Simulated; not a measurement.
# Tl3Er3Pd3, PBE: a self-consistent calculation at fixed positions

Program: an electronic-structure code (development build), plane waves with its own PAW datasets. The cell is disordered. It was generated, and needn't be a real material.

## Input

Lengths are in Å, energies in eV and positions fractional. Keys for the starting density, mixing and convergence are left out.

```yaml
crystal:
  lattice:
    - [6.149028, -1.046584, 0.918243]
    - [-0.640405, 5.787416, 0.155703]
    - [0.369174, -0.036829, 5.582957]
  atoms:
    - { symbol: Tl, position: [0.086112, 0.077297, 0.298175] }
    - { symbol: Tl, position: [0.492025, 0.450551, 0.244419] }
    - { symbol: Tl, position: [0.887597, 0.15491, 0.803401] }
    - { symbol: Er, position: [0.954729, 0.688403, 0.965652] }
    - { symbol: Er, position: [0.338171, 0.427158, 0.791704] }
    - { symbol: Er, position: [0.446021, 0.895315, 0.056866] }
    - { symbol: Pd, position: [0.768564, 0.722508, 0.545065] }
    - { symbol: Pd, position: [0.785931, 0.305093, 0.415656] }
    - { symbol: Pd, position: [0.38013, 0.010097, 0.553868] }
kpoints:
  mp_grid: { grid: [3, 3, 4], shift: [0.0, 0.0, 0.0] }
magnetization:
  spin_polarized: false
scf:
  occupations: { method: fermi_dirac }
  lower_state_search: "off"
hamiltonian:
  pseudopotentials: { kind: paw }
  xc: pbe
basis:
  ecutwfc: 420
```

## Result

- Free energy: -91508.8173 eV per cell, -10167.6464 eV per atom (its zero depends on the PAW datasets)
- Energy extrapolated to zero smearing: -91508.0018 eV per cell
- Valence electrons: 159
- k-points at the start of the run: 19
- Spin: not polarised

Electrons near each atom are the smooth valence density's integral over a sphere (radii in Å: Tl 1.40, Er 1.40, Pd 1.40). The spheres may overlap, only waves up to 11 Å⁻¹ are summed, and the values aren't ionic charges.

| Atom | Electrons |
|---|---|
| Tl 1 | 11.65 |
| Tl 2 | 11.64 |
| Tl 3 | 11.57 |
| Er 4 | 20.12 |
| Er 5 | 20.20 |
| Er 6 | 20.20 |
| Pd 7 | 17.37 |
| Pd 8 | 17.50 |
| Pd 9 | 17.35 |

Long-wave Fourier components of the smooth valence density, as its integral over the cell times exp(-iG·r), in electrons:

| h k l | d, Å | Re | Im |
|---|---|---|---|
| 1 0 0 | 5.921 | -9.37 | 4.00 |
| 0 1 0 | 5.596 | 3.71 | 3.66 |
| 0 0 1 | 5.455 | -1.54 | 6.79 |
| 1 -1 0 | 4.783 | 3.83 | -13.1 |
| 1 0 1 | 4.547 | 10.7 | -13.7 |
| 0 1 1 | 4.059 | -7.85 | 12.2 |
| 1 -1 1 | 3.824 | -17.6 | 17.3 |
| 0 1 -1 | 3.770 | -2.81 | 28.8 |
| 1 0 -1 | 3.630 | -3.37 | -20.0 |
| 1 1 0 | 3.599 | -9.70 | -7.54 |
| 1 -1 -1 | 3.405 | 2.55 | -1.06 |
| 1 1 1 | 3.293 | -27.3 | 5.27 |
| 2 -1 0 | 2.981 | 14.4 | -15.5 |
| 2 0 0 | 2.961 | 7.06 | 50.3 |

This state isn't known to be the ground state.
